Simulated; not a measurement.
# H8Li2B2, r2SCAN: a self-consistent calculation at fixed positions

Program: an electronic-structure code (development build), plane waves with its own PAW datasets. The cell matches entry 1528472 of the Crystallography Open Database, at 1.001 times its volume per atom.

## Input

Lengths are in Å, energies in eV and positions fractional. Keys for the starting density, mixing and convergence are left out.

```yaml
crystal:
  lattice:
    - [-6.45208284, 0.0, 0.0]
    - [0.0, -2.65460381, 2.64705067]
    - [0.0, 2.65460381, 2.64705067]
  atoms:
    - { symbol: H, position: [0.75, 0.19602, 0.7549] }
    - { symbol: H, position: [0.25, 0.7549, 0.19602] }
    - { symbol: Li, position: [0.0, 0.0, 0.0] }
    - { symbol: Li, position: [0.5, 0.0, 0.0] }
    - { symbol: B, position: [0.75, 0.016, 0.48496] }
    - { symbol: B, position: [0.25, 0.48496, 0.016] }
    - { symbol: H, position: [0.90376, 0.82263, 0.47225] }
    - { symbol: H, position: [0.09624, 0.47225, 0.82263] }
    - { symbol: H, position: [0.59624, 0.82263, 0.47225] }
    - { symbol: H, position: [0.40376, 0.47225, 0.82263] }
    - { symbol: H, position: [0.75, 0.2399, 0.25086] }
    - { symbol: H, position: [0.25, 0.25086, 0.2399] }
kpoints:
  mp_grid: { grid: [3, 5, 5], shift: [0.0, 0.0, 0.0] }
magnetization:
  spin_polarized: false
scf:
  occupations: { method: gaussian, width: 0.0376 }
  lower_state_search: "off"
hamiltonian:
  pseudopotentials: { kind: paw }
  xc: r2scan
basis:
  ecutwfc: 500
```

## Result

- Free energy: -855.0304 eV per cell, -71.2525 eV per atom (its zero depends on the PAW datasets)
- Energy extrapolated to zero smearing: -855.0304 eV per cell
- Valence electrons: 20
- k-points at the start of the run: 18
- Spin: not polarised

Electrons near each atom are the smooth valence density's integral over a sphere (radii in Å: H 0.66, Li 1.40, B 1.15). The spheres may overlap, only waves up to 11 Å⁻¹ are summed, and the values aren't ionic charges.

| Atom | Electrons |
|---|---|
| H 1 | 0.80 |
| H 2 | 0.80 |
| Li 3 | 2.79 |
| Li 4 | 2.79 |
| B 5 | 3.63 |
| B 6 | 3.63 |
| H 7 | 0.78 |
| H 8 | 0.78 |
| H 9 | 0.78 |
| H 10 | 0.78 |
| H 11 | 0.79 |
| H 12 | 0.79 |

Long-wave Fourier components of the smooth valence density, as its integral over the cell times exp(-iG·r), in electrons:

| h k l | d, Å | Re | Im |
|---|---|---|---|
| 0 0 1 | 3.749 | 3.55 | -0.82 |
| 0 1 0 | 3.749 | 3.55 | -0.82 |
| 1 0 1 | 3.241 | -0.56 | -4.80 |
| 1 0 -1 | 3.241 | 0.56 | -4.80 |
| 1 1 0 | 3.241 | 0.56 | 4.80 |
| 1 -1 0 | 3.241 | -0.56 | 4.80 |
| 2 0 0 | 3.226 | -1.38 | 0.00 |
| 0 1 -1 | 2.655 | -0.24 | 0.00 |
| 0 1 1 | 2.647 | 0.39 | -2.17 |
| 1 1 -1 | 2.455 | 1.07 | 0.00 |
| 1 -1 1 | 2.455 | -1.07 | 0.00 |
| 2 0 1 | 2.445 | 2.88 | 1.65 |
| 2 0 -1 | 2.445 | 2.88 | -1.65 |
| 2 1 0 | 2.445 | 2.88 | 1.65 |

This state isn't known to be the ground state.
